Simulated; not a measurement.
# Se4Ag2In2, a composed functional: a self-consistent calculation at fixed positions

Program: an electronic-structure code (development build), plane waves with its own PAW datasets. The cell is strained, with displaced atoms. It was generated, and needn't be a real material.

## Input

Lengths are in Å, energies in eV and positions fractional. Keys for the starting density, mixing and convergence are left out.

```yaml
crystal:
  lattice:
    - [0.088258, 6.060336, -0.08853]
    - [5.933524, 0.088258, 0.094272]
    - [2.920828, 3.158874, -5.710782]
  atoms:
    - { symbol: Se, position: [0.404072, 0.379442, 0.739946] }
    - { symbol: Se, position: [0.5978, 0.115313, 0.272676] }
    - { symbol: Se, position: [0.866093, 0.839424, 0.762685] }
    - { symbol: Se, position: [0.166655, 0.642167, 0.211943] }
    - { symbol: Ag, position: [0.976409, 0.967482, 0.010014] }
    - { symbol: Ag, position: [0.761145, 0.254558, 0.530133] }
    - { symbol: In, position: [0.486209, 0.531666, 0.985717] }
    - { symbol: In, position: [0.247139, 0.767502, 0.493181] }
kpoints:
  mp_grid: { grid: [2, 2, 2], shift: [0, 0, 0] }
magnetization:
  spin_polarized: false
scf:
  occupations: { method: fermi_dirac }
hamiltonian:
  pseudopotentials: { kind: paw }
  xc: { preset: r2scan0, exx: 0.192 }
basis:
  ecutwfc: 500
```

## Result

The hybrid ran on the mesh above. Its free energy and density were then corrected to a 4×4×3 mesh, by adding the change that an r2SCAN run showed between the two meshes.

- Free energy: -48343.0702 eV per cell, -6042.8838 eV per atom (its zero depends on the PAW datasets)
- Valence electrons: 128
- k-points at the start of the run: 8
- Spin: not polarised

Electrons near each atom are the smooth valence density's integral over a sphere (radii in Å: Se 1.40, Ag 1.40, In 1.40). The spheres may overlap, only waves up to 11 Å⁻¹ are summed, and the values aren't ionic charges.

| Atom | Electrons |
|---|---|
| Se 1 | 15.26 |
| Se 2 | 15.16 |
| Se 3 | 15.38 |
| Se 4 | 15.46 |
| Ag 5 | 18.13 |
| Ag 6 | 18.18 |
| In 7 | 11.86 |
| In 8 | 11.58 |

Long-wave Fourier components of the smooth valence density, as the integral over the cell of the density times exp(-iG·r), in electrons:

| h k l | d, Å | Re | Im |
|---|---|---|---|
| 0 0 1 | 5.710 | 1.83 | 3.05 |
| 1 0 1 | 5.418 | -0.26 | -6.29 |
| 0 1 0 | 5.333 | 5.53 | 3.19 |
| 1 0 0 | 5.285 | 0.48 | 5.93 |
| 0 1 1 | 5.194 | 5.63 | 9.87 |
| 1 1 1 | 4.302 | 0.28 | 7.85 |
| 1 -1 0 | 4.174 | -0.42 | -2.37 |
| 1 -1 1 | 3.442 | 46.6 | 46.6 |
| 1 1 0 | 3.439 | 44.0 | 47.3 |
| 1 1 2 | 3.433 | 43.5 | -49.9 |
| 1 -1 -1 | 3.302 | 37.8 | -40.4 |
| 1 0 2 | 3.267 | 9.46 | -0.10 |
| 0 1 -1 | 3.251 | 0.62 | 19.3 |
| 1 0 -1 | 3.180 | 15.8 | -6.60 |

This state isn't known to be the ground state.
